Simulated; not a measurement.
# S2O8H4, r2SCAN: a self-consistent calculation at fixed positions

Program: an electronic-structure code (development build), plane waves with its own PAW datasets. The cell is strained, with displaced atoms. It was generated, and needn't be a real material.

## Input

Lengths are in Å, energies in eV and positions fractional. Keys for the starting density, mixing and convergence are left out.

```yaml
crystal:
  lattice:
    - [-0.120799, 4.815366, 0.090725]
    - [4.086547, -2.512906, -0.004899]
    - [-1.091501, 2.27853, -7.799774]
  atoms:
    - { symbol: S, position: [0.078498, 0.746419, 0.745742] }
    - { symbol: S, position: [0.936165, 0.258547, 0.251235] }
    - { symbol: O, position: [0.767618, 0.501667, 0.817822] }
    - { symbol: O, position: [0.083022, 0.997171, 0.673241] }
    - { symbol: O, position: [0.231542, 0.504307, 0.178185] }
    - { symbol: O, position: [0.925527, 0.007362, 0.318641] }
    - { symbol: O, position: [0.283661, 0.907796, 0.895608] }
    - { symbol: O, position: [0.264413, 0.588135, 0.606997] }
    - { symbol: O, position: [0.715467, 0.090709, 0.11172] }
    - { symbol: O, position: [0.735228, 0.408931, 0.388967] }
    - { symbol: H, position: [0.470054, 0.104318, 0.860759] }
    - { symbol: H, position: [0.223745, 0.375522, 0.638342] }
    - { symbol: H, position: [0.520024, 0.891216, 0.136528] }
    - { symbol: H, position: [0.775971, 0.619059, 0.363004] }
kpoints:
  mp_grid: { grid: [5, 5, 3], shift: [0.5, 0.0, 0.0] }
magnetization:
  spin_polarized: false
scf:
  occupations: { method: fermi_dirac, width: 0.025 }
  lower_state_search: "off"
hamiltonian:
  pseudopotentials: { kind: paw }
  xc: r2scan
basis:
  ecutwfc: 500
```

## Result

- Free energy: -6419.3087 eV per cell, -458.5221 eV per atom (its zero depends on the PAW datasets)
- Energy extrapolated to zero smearing: -6419.3087 eV per cell
- Valence electrons: 64
- k-points at the start of the run: 38
- Spin: not polarised

Electrons near each atom are the smooth valence density's integral over a sphere (radii in Å: S 1.32, O 0.95, H 0.66). The spheres may overlap, only waves up to 11 Å⁻¹ are summed, and the values aren't ionic charges.

| Atom | Electrons |
|---|---|
| S 1 | 9.97 |
| S 2 | 10.39 |
| O 3 | 6.06 |
| O 4 | 5.95 |
| O 5 | 6.12 |
| O 6 | 6.01 |
| O 7 | 6.10 |
| O 8 | 6.01 |
| O 9 | 6.15 |
| O 10 | 6.02 |
| H 11 | 1.16 |
| H 12 | 0.91 |
| H 13 | 1.15 |
| H 14 | 0.98 |

Long-wave Fourier components of the smooth valence density, as its integral over the cell times exp(-iG·r), in electrons:

| h k l | d, Å | Re | Im |
|---|---|---|---|
| 0 0 1 | 7.830 | -0.32 | -0.39 |
| 1 -1 1 | 4.119 | 11.1 | 0.27 |
| 1 -1 0 | 4.035 | -7.43 | -0.04 |
| 1 0 0 | 3.993 | 11.9 | -0.48 |
| 0 1 0 | 3.982 | -0.21 | -0.02 |
| 0 0 2 | 3.915 | -15.2 | -0.64 |
| 1 0 1 | 3.797 | 5.98 | -0.23 |
| 0 1 -1 | 3.772 | 17.5 | 0.40 |
| 0 1 1 | 3.362 | -5.75 | 0.04 |
| 1 0 -1 | 3.357 | -15.4 | 0.31 |
| 1 -1 2 | 3.350 | 15.6 | -0.10 |
| 1 -1 -1 | 3.219 | -22.5 | 0.04 |
| 1 0 2 | 3.034 | -21.2 | -0.84 |
| 0 1 -2 | 3.013 | 0.23 | 0.57 |

This state isn't known to be the ground state.
